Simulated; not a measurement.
# Na3N2, PBE: a self-consistent calculation at fixed positions

Program: an electronic-structure code (development build), plane waves with its own PAW datasets. The cell is a crystal's, with a point defect. It was generated, and needn't be a real material.

## Input

Lengths are in Å, energies in eV and positions fractional. Keys for the starting density, mixing and convergence are left out.

```yaml
crystal:
  lattice:
    - [5.138133, 2.975195, -0.065023]
    - [-1.719687, 2.987278, 0.025005]
    - [1.634227, 0.996758, 6.004437]
  atoms:
    - { symbol: Na, position: [0.230844, 0.510407, 0.795986] }
    - { symbol: Na, position: [0.264176, 0.016769, 0.209904] }
    - { symbol: Na, position: [0.763166, 0.506094, 0.199848] }
    - { symbol: "N", position: [0.000299, 0.003488, 0.9937] }
    - { symbol: "N", position: [0.49751, 0.480811, 0.008776] }
kpoints:
  mp_grid: { grid: [3, 5, 3], shift: [0.5, 0.5, 0.5] }
magnetization:
  spin_polarized: false
scf:
  occupations: { method: fermi_dirac }
  lower_state_search: "off"
hamiltonian:
  pseudopotentials: { kind: paw }
  xc: pbe
basis:
  ecutwfc: 420
```

## Result

- Free energy: -5220.9405 eV per cell, -1044.1881 eV per atom (its zero depends on the PAW datasets)
- Energy extrapolated to zero smearing: -5220.8350 eV per cell
- Valence electrons: 37
- k-points at the start of the run: 23
- Spin: not polarised

Electrons near each atom are the smooth valence density's integral over a sphere (radii in Å: Na 1.40, N 1.02). The spheres may overlap, only waves up to 11 Å⁻¹ are summed, and the values aren't ionic charges.

| Atom | Electrons |
|---|---|
| Na 1 | 8.43 |
| Na 2 | 8.45 |
| Na 3 | 8.45 |
| N 4 | 4.40 |
| N 5 | 4.35 |

Long-wave Fourier components of the smooth valence density, as its integral over the cell times exp(-iG·r), in electrons:

| h k l | d, Å | Re | Im |
|---|---|---|---|
| 0 0 1 | 6.025 | 16.5 | -7.77 |
| 1 0 0 | 5.677 | 0.95 | -7.94 |
| 1 0 1 | 4.913 | 7.49 | -0.44 |
| 1 0 -1 | 3.634 | -6.32 | -2.99 |
| 0 1 0 | 3.447 | -6.97 | -0.56 |
| 1 0 2 | 3.058 | 3.90 | 6.95 |
| 0 0 2 | 3.012 | -10.5 | -3.68 |
| 0 1 1 | 3.011 | -3.16 | -6.56 |
| 0 1 -1 | 2.973 | -1.40 | 5.63 |
| 1 -1 0 | 2.949 | 5.32 | -6.97 |
| 1 1 0 | 2.944 | 4.26 | -6.03 |
| 2 0 1 | 2.919 | 4.89 | 6.48 |
| 2 0 0 | 2.838 | -12.7 | 0.79 |
| 1 1 1 | 2.835 | -12.8 | 0.15 |

This state isn't known to be the ground state.
